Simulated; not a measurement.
# Cs2Tl2F2, a composed functional: a self-consistent calculation at fixed positions

Program: an electronic-structure code (development build), plane waves with its own PAW datasets. The cell is a known structure type with other elements put in, at an estimated volume. It was generated, and needn't be a real material.

## Input

Lengths are in Å, energies in eV and positions fractional. Keys for the starting density, mixing and convergence are left out.

```yaml
crystal:
  lattice:
    - [5.979635, 0.0, 0.0]
    - [0.0, 5.128565, 0.0]
    - [0.0, 0.0, 6.904837]
  atoms:
    - { symbol: Cs, position: [0.25, 0.5, 0.7107] }
    - { symbol: Cs, position: [0.75, 0.5, 0.2893] }
    - { symbol: Tl, position: [0.0, 0.0, 0.0] }
    - { symbol: Tl, position: [0.5, 0.0, 0.0] }
    - { symbol: F, position: [0.25, 0.0, 0.2907] }
    - { symbol: F, position: [0.75, 0.0, 0.7093] }
kpoints:
  mp_grid: { grid: [3, 4, 3], shift: [0.5, 0.5, 0.0] }
magnetization:
  spin_polarized: false
scf:
  occupations: { method: methfessel_paxton, width: 0.0195 }
  lower_state_search: "off"
hamiltonian:
  pseudopotentials: { kind: paw }
  xc: { exchange: b88, correlation: pbe }
basis:
  ecutwfc: 420
```

## Result

- Free energy: -35982.3380 eV per cell, -5997.0563 eV per atom (its zero depends on the PAW datasets)
- Energy extrapolated to zero smearing: -35982.3378 eV per cell
- Valence electrons: 58
- k-points at the start of the run: 8
- Spin: not polarised

Electrons near each atom are the smooth valence density's integral over a sphere (radii in Å: Cs 1.40, Tl 1.40, F 0.96). The spheres may overlap, only waves up to 11 Å⁻¹ are summed, and the values aren't ionic charges.

| Atom | Electrons |
|---|---|
| Cs 1 | 6.70 |
| Cs 2 | 6.70 |
| Tl 3 | 11.33 |
| Tl 4 | 11.33 |
| F 5 | 6.64 |
| F 6 | 6.64 |

Long-wave Fourier components of the smooth valence density, as its integral over the cell times exp(-iG·r), in electrons:

| h k l | d, Å | Re | Im |
|---|---|---|---|
| 0 0 1 | 6.905 | 15.8 | 0.00 |
| 0 1 0 | 5.129 | 22.3 | 0.00 |
| 1 0 1 | 4.520 | -2.11 | 0.00 |
| 1 0 -1 | 4.520 | 2.11 | 0.00 |
| 0 1 1 | 4.117 | 17.3 | 0.00 |
| 0 1 -1 | 4.117 | 17.3 | 0.00 |
| 0 0 2 | 3.452 | -1.17 | 0.00 |
| 1 1 1 | 3.391 | -18.5 | 0.00 |
| 1 1 -1 | 3.391 | 18.5 | 0.00 |
| 1 -1 1 | 3.391 | -18.5 | 0.00 |
| 1 -1 -1 | 3.391 | 18.5 | 0.00 |
| 1 0 2 | 2.990 | 2.89 | 0.00 |
| 1 0 -2 | 2.990 | -2.89 | 0.00 |
| 2 0 0 | 2.990 | -3.55 | 0.00 |

This state isn't known to be the ground state.
